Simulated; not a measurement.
# Ir3Zr, PBE: a self-consistent calculation at fixed positions

Program: an electronic-structure code (development build), plane waves with its own PAW datasets. The cell is strained, with displaced atoms. It was generated, and needn't be a real material.

## Input

Lengths are in Å, energies in eV and positions fractional. Keys for the starting density, mixing and convergence are left out.

```yaml
crystal:
  lattice:
    - [3.909905, -0.005117, 0.008525]
    - [-0.005117, 3.966019, 0.002648]
    - [0.008525, 0.002648, 3.947712]
  atoms:
    - { symbol: Ir, position: [0.990578, 0.535618, 0.491192] }
    - { symbol: Ir, position: [0.513054, 0.004816, 0.548633] }
    - { symbol: Ir, position: [0.500813, 0.542938, 0.966024] }
    - { symbol: Zr, position: [0.017998, 0.947462, 0.989296] }
kpoints:
  mp_grid: { grid: [5, 5, 5], shift: [0.5, 0.0, 0.5] }
magnetization:
  spin_polarized: false
scf:
  occupations: { method: fermi_dirac }
  lower_state_search: "off"
hamiltonian:
  pseudopotentials: { kind: paw }
  xc: pbe
basis:
  ecutwfc: 420
```

## Result

- Free energy: -39991.1184 eV per cell, -9997.7796 eV per atom (its zero depends on the PAW datasets)
- Energy extrapolated to zero smearing: -39991.0753 eV per cell
- Valence electrons: 63
- k-points at the start of the run: 63
- Spin: not polarised

Electrons near each atom are the smooth valence density's integral over a sphere (radii in Å: Ir 1.40, Zr 1.40). The spheres may overlap, only waves up to 11 Å⁻¹ are summed, and the values aren't ionic charges.

| Atom | Electrons |
|---|---|
| Ir 1 | 16.25 |
| Ir 2 | 16.28 |
| Ir 3 | 16.34 |
| Zr 4 | 10.72 |

Long-wave Fourier components of the smooth valence density, as its integral over the cell times exp(-iG·r), in electrons:

| h k l | d, Å | Re | Im |
|---|---|---|---|
| 0 1 0 | 3.966 | -4.20 | 8.28 |
| 0 0 1 | 3.948 | -4.24 | 6.19 |
| 1 0 0 | 3.910 | -4.52 | 0.91 |
| 0 1 1 | 2.800 | -3.81 | 4.23 |
| 0 1 -1 | 2.796 | -2.92 | 0.66 |
| 1 -1 0 | 2.788 | -4.25 | -2.06 |
| 1 0 1 | 2.784 | -4.21 | -6.70 |
| 1 1 0 | 2.781 | -4.06 | 1.25 |
| 1 0 -1 | 2.772 | -3.87 | 3.01 |
| 1 -1 1 | 2.280 | 23.2 | 1.65 |
| 1 1 1 | 2.278 | 24.3 | -2.94 |
| 1 -1 -1 | 2.275 | 24.1 | 1.78 |
| 1 1 -1 | 2.269 | 23.8 | -2.87 |
| 0 2 0 | 1.983 | 17.8 | -3.74 |

This state isn't known to be the ground state.
